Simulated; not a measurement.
# W2Fe2O8, PBE +U: a self-consistent calculation at fixed positions

Program: an electronic-structure code (development build), plane waves with its own PAW datasets. The cell matches entry 1568792 of the Crystallography Open Database, at 1.022 times its volume per atom.

## Input

Lengths are in Å, energies in eV and positions fractional. Keys for the starting density, mixing and convergence are left out.

```yaml
crystal:
  lattice:
    - [4.96873174, 0.0, 0.0]
    - [0.0, 5.76582464, 0.0]
    - [-0.00746349, 0.0, 4.98943009]
  atoms:
    - { symbol: W, position: [0.0, 0.17719, 0.25] }
    - { symbol: W, position: [0.0, 0.82281, 0.75] }
    - { symbol: Fe, position: [0.5, 0.32171, 0.75] }
    - { symbol: Fe, position: [0.5, 0.67829, 0.25] }
    - { symbol: O, position: [0.1518, 0.1974, 0.8882] }
    - { symbol: O, position: [0.8482, 0.1974, 0.6118] }
    - { symbol: O, position: [0.8482, 0.8026, 0.1118] }
    - { symbol: O, position: [0.1518, 0.8026, 0.3882] }
    - { symbol: O, position: [0.22834, 0.28754, 0.29937] }
    - { symbol: O, position: [0.77166, 0.28754, 0.20063] }
    - { symbol: O, position: [0.77166, 0.71246, 0.70063] }
    - { symbol: O, position: [0.22834, 0.71246, 0.79937] }
kpoints:
  mp_grid: { grid: [4, 3, 4], shift: [0.0, 0.5, 0.5] }
magnetization:
  spin_polarized: true
scf:
  occupations: { method: fermi_dirac }
hamiltonian:
  pseudopotentials: { kind: paw }
  xc: pbe
  hubbard:
    projectors: all-electron-ortho-atomic
    sites:
      - { species: Fe, l: d, u_eff: 1.74 }
      - { species: W, l: d, u_eff: 3.55 }
basis:
  ecutwfc: 420
```

## Result

- Free energy: -34213.4095 eV per cell, -2851.1175 eV per atom (its zero depends on the PAW datasets)
- Energy extrapolated to zero smearing: -34213.4025 eV per cell
- Valence electrons: 108
- k-points at the start of the run: 16
- Spin: collinear
- Total spin moment of the cell: about 8.0 μB

Electrons near each atom are the smooth valence density's integral over a sphere (radii in Å: W 1.40, Fe 1.40, O 0.95). The spheres may overlap, only waves up to 11 Å⁻¹ are summed, and the values aren't ionic charges. The spin moments are the program's own, from other spheres that don't overlap.

| Atom | Electrons | Spin moment, μB |
|---|---|---|
| W 1 | 18.08 | 0.01 |
| W 2 | 18.08 | 0.01 |
| Fe 3 | 15.14 | 3.15 |
| Fe 4 | 15.14 | 3.15 |
| O 5 | 5.76 | 0.13 |
| O 6 | 5.76 | 0.13 |
| O 7 | 5.76 | 0.13 |
| O 8 | 5.76 | 0.13 |
| O 9 | 6.89 | 0.02 |
| O 10 | 6.89 | 0.02 |
| O 11 | 6.89 | 0.02 |
| O 12 | 6.89 | 0.02 |

Long-wave Fourier components of the smooth valence density, as the integral over the cell of the density times exp(-iG·r), in electrons:

| h k l | d, Å | Re | Im |
|---|---|---|---|
| 0 1 0 | 5.766 | -0.26 | 0.00 |
| 1 0 0 | 4.969 | 9.24 | 0.00 |
| 0 1 1 | 3.773 | 0.48 | 0.00 |
| 0 1 -1 | 3.773 | -0.48 | 0.00 |
| 1 1 0 | 3.764 | 22.0 | 0.00 |
| 1 -1 0 | 3.764 | 22.0 | 0.00 |
| 1 1 -1 | 3.006 | 23.9 | 0.00 |
| 1 -1 -1 | 3.006 | -23.9 | 0.00 |
| 1 1 1 | 3.003 | -34.8 | 0.00 |
| 1 -1 1 | 3.003 | 34.8 | 0.00 |
| 0 2 0 | 2.883 | -51.8 | 0.00 |
| 0 2 1 | 2.496 | -12.2 | 0.00 |
| 0 2 -1 | 2.496 | 12.2 | 0.00 |
| 0 0 2 | 2.495 | -42.3 | 0.00 |

This state isn't known to be the ground state.
